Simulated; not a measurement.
# Br2Au2S2, PBE0: a self-consistent calculation at fixed positions

Program: an electronic-structure code (development build), plane waves with its own PAW datasets. The cell is a known structure type with other elements put in, at an estimated volume. It was generated, and needn't be a real material.

## Input

Lengths are in Å, energies in eV and positions fractional. Keys for the starting density, mixing and convergence are left out.

```yaml
crystal:
  lattice:
    - [3.013672, 3.752749, 0.0]
    - [3.013672, -3.752749, 0.0]
    - [0.0, 0.0, -6.233865]
  atoms:
    - { symbol: Br, position: [0.373, 0.627, 0.75] }
    - { symbol: Br, position: [0.627, 0.373, 0.25] }
    - { symbol: Au, position: [0.0, 0.0, 0.0] }
    - { symbol: Au, position: [0.0, 0.0, 0.5] }
    - { symbol: S, position: [0.792, 0.208, 0.75] }
    - { symbol: S, position: [0.208, 0.792, 0.25] }
kpoints:
  mp_grid: { grid: [2, 2, 2], shift: [0, 0, 0] }
magnetization:
  spin_polarized: false
scf:
  occupations: { method: fermi_dirac }
hamiltonian:
  pseudopotentials: { kind: paw }
  xc: pbe0
basis:
  ecutwfc: 420
```

## Result

The hybrid ran on the mesh above. Its free energy and density were then corrected to a 4×4×3 mesh, by adding the change that a PBE run showed between the two meshes.

- Free energy: -33670.5845 eV per cell, -5611.7641 eV per atom (its zero depends on the PAW datasets)
- Valence electrons: 64
- k-points at the start of the run: 6
- Spin: not polarised

Electrons near each atom are the smooth valence density's integral over a sphere (radii in Å: Br 1.40, Au 1.40, S 1.32). The spheres may overlap, only waves up to 11 Å⁻¹ are summed, and the values aren't ionic charges.

| Atom | Electrons |
|---|---|
| Br 1 | 5.87 |
| Br 2 | 5.87 |
| Au 3 | 18.05 |
| Au 4 | 18.05 |
| S 5 | 5.45 |
| S 6 | 5.45 |

Long-wave Fourier components of the smooth valence density, as its integral over the cell times exp(-iG·r), in electrons:

| h k l | d, Å | Re | Im |
|---|---|---|---|
| 0 1 0 | 4.699 | 26.1 | 0.00 |
| 1 0 0 | 4.699 | 26.1 | 0.00 |
| 1 -1 0 | 3.753 | 21.3 | 0.00 |
| 0 1 1 | 3.753 | 1.00 | 0.00 |
| 0 1 -1 | 3.753 | -1.00 | 0.00 |
| 1 0 1 | 3.753 | -1.00 | 0.00 |
| 1 0 -1 | 3.753 | 1.00 | 0.00 |
| 1 -1 1 | 3.215 | -9.14 | 0.00 |
| 1 -1 -1 | 3.215 | 9.14 | 0.00 |
| 0 0 2 | 3.117 | 12.9 | 0.00 |
| 1 1 0 | 3.014 | 34.4 | 0.00 |
| 0 1 2 | 2.598 | 22.1 | 0.00 |
| 0 1 -2 | 2.598 | 22.1 | 0.00 |
| 1 0 2 | 2.598 | 22.1 | 0.00 |

This state isn't known to be the ground state.
